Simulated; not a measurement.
# Sc2Zn4, a composed functional: a self-consistent calculation at fixed positions

Program: an electronic-structure code (development build), plane waves with its own PAW datasets. The cell is a known structure type with other elements put in, then strained and with its atoms displaced. It was generated, and needn't be a real material.

## Input

Lengths are in Å, energies in eV and positions fractional. Keys for the starting density, mixing and convergence are left out.

```yaml
crystal:
  lattice:
    - [0.074469, 3.702966, 3.718592]
    - [3.862859, 0.040745, 3.752316]
    - [3.80554, 3.679369, 0.098065]
  atoms:
    - { symbol: Sc, position: [0.964021, 0.006027, 0.01081] }
    - { symbol: Sc, position: [0.276163, 0.22639, 0.239744] }
    - { symbol: Zn, position: [0.645434, 0.581992, 0.637628] }
    - { symbol: Zn, position: [0.112188, 0.615501, 0.66962] }
    - { symbol: Zn, position: [0.667701, 0.627496, 0.107009] }
    - { symbol: Zn, position: [0.601057, 0.086871, 0.646042] }
kpoints:
  mp_grid: { grid: [4, 4, 4], shift: [0.5, 0.0, 0.5] }
magnetization:
  spin_polarized: false
scf:
  occupations: { method: gaussian, width: 0.1905 }
  lower_state_search: "off"
hamiltonian:
  pseudopotentials: { kind: paw }
  xc: { exchange: r2scan, correlation: pbesol }
basis:
  ecutwfc: 500
```

## Result

- Free energy: -17611.9530 eV per cell, -2935.3255 eV per atom (its zero depends on the PAW datasets)
- Energy extrapolated to zero smearing: -17611.9167 eV per cell
- Valence electrons: 70
- k-points at the start of the run: 32
- Spin: not polarised

Electrons near each atom are the smooth valence density's integral over a sphere (radii in Å: Sc 1.40, Zn 1.40). The spheres may overlap, only waves up to 11 Å⁻¹ are summed, and the values aren't ionic charges.

| Atom | Electrons |
|---|---|
| Sc 1 | 9.46 |
| Sc 2 | 9.43 |
| Zn 3 | 11.47 |
| Zn 4 | 11.49 |
| Zn 5 | 11.53 |
| Zn 6 | 11.45 |

Long-wave Fourier components of the smooth valence density, as its integral over the cell times exp(-iG·r), in electrons:

| h k l | d, Å | Re | Im |
|---|---|---|---|
| 1 1 1 | 4.373 | -6.92 | -3.81 |
| 0 1 0 | 4.309 | -5.27 | 5.18 |
| 1 0 0 | 4.260 | -4.92 | 9.87 |
| 0 0 1 | 4.223 | -0.97 | 9.40 |
| 0 1 1 | 3.795 | -2.08 | -2.12 |
| 1 1 0 | 3.684 | -6.35 | 1.18 |
| 1 0 1 | 3.670 | 1.53 | 1.80 |
| 1 2 1 | 2.691 | 12.4 | -6.98 |
| 1 1 2 | 2.644 | 10.3 | -0.69 |
| 1 -1 0 | 2.633 | 9.71 | -4.73 |
| 2 1 1 | 2.623 | 9.23 | 2.02 |
| 1 0 -1 | 2.598 | 11.2 | 2.28 |
| 0 1 -1 | 2.578 | 10.4 | 4.01 |
| 1 2 2 | 2.304 | 20.5 | -10.0 |

This state isn't known to be the ground state.
